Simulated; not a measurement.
# Ru3Se2Pb2, BLYP: a self-consistent calculation at fixed positions

Program: an electronic-structure code (development build), plane waves with its own PAW datasets. The cell is a known structure type with other elements put in, at an estimated volume. It was generated, and needn't be a real material.

## Input

Lengths are in Å, energies in eV and positions fractional. Keys for the starting density, mixing and convergence are left out.

```yaml
crystal:
  lattice:
    - [2.850328, 4.936908, 0.0]
    - [-2.850328, 4.936908, 0.0]
    - [0.0, -3.291272, 4.83318]
  atoms:
    - { symbol: Ru, position: [0.0, 0.0, 0.5] }
    - { symbol: Ru, position: [0.5, 0.0, 0.5] }
    - { symbol: Ru, position: [0.0, 0.5, 0.5] }
    - { symbol: Se, position: [0.2809, 0.2809, 0.8427] }
    - { symbol: Se, position: [0.7191, 0.7191, 0.1573] }
    - { symbol: Pb, position: [0.5, 0.5, 0.5] }
    - { symbol: Pb, position: [0.0, 0.0, 0.0] }
kpoints:
  mp_grid: { grid: [4, 4, 4], shift: [0.0, 0.0, 0.0] }
magnetization:
  spin_polarized: false
scf:
  occupations: { method: gaussian, width: 0.0153 }
  lower_state_search: "off"
hamiltonian:
  pseudopotentials: { kind: paw }
  xc: blyp
basis:
  ecutwfc: 420
```

## Result

- Free energy: -52505.4401 eV per cell, -7500.7772 eV per atom (its zero depends on the PAW datasets)
- Energy extrapolated to zero smearing: -52505.4390 eV per cell
- Valence electrons: 108
- k-points at the start of the run: 13
- Spin: not polarised

Electrons near each atom are the smooth valence density's integral over a sphere (radii in Å: Ru 1.40, Se 1.40, Pb 1.40). The spheres may overlap, only waves up to 11 Å⁻¹ are summed, and the values aren't ionic charges.

| Atom | Electrons |
|---|---|
| Ru 1 | 15.42 |
| Ru 2 | 15.42 |
| Ru 3 | 15.42 |
| Se 4 | 15.52 |
| Se 5 | 15.52 |
| Pb 6 | 12.13 |
| Pb 7 | 12.01 |

Long-wave Fourier components of the smooth valence density, as its integral over the cell times exp(-iG·r), in electrons:

| h k l | d, Å | Re | Im |
|---|---|---|---|
| 0 0 1 | 4.833 | -24.2 | 0.00 |
| 1 0 0 | 4.673 | 7.68 | 0.00 |
| 0 1 0 | 4.673 | 7.68 | 0.00 |
| 1 1 -1 | 4.673 | 7.68 | 0.00 |
| 1 0 -1 | 4.081 | -16.3 | 0.00 |
| 1 1 0 | 4.081 | -16.3 | 0.00 |
| 0 1 -1 | 4.081 | -16.3 | 0.00 |
| 0 1 1 | 2.922 | 20.3 | 0.00 |
| 1 0 1 | 2.922 | 20.3 | 0.00 |
| 1 1 -2 | 2.922 | 20.3 | 0.00 |
| 1 2 -1 | 2.850 | 25.8 | 0.00 |
| 1 -1 0 | 2.850 | 25.8 | 0.00 |
| 2 1 -1 | 2.850 | 25.8 | 0.00 |
| 0 1 -2 | 2.500 | -7.96 | 0.00 |

This state isn't known to be the ground state.
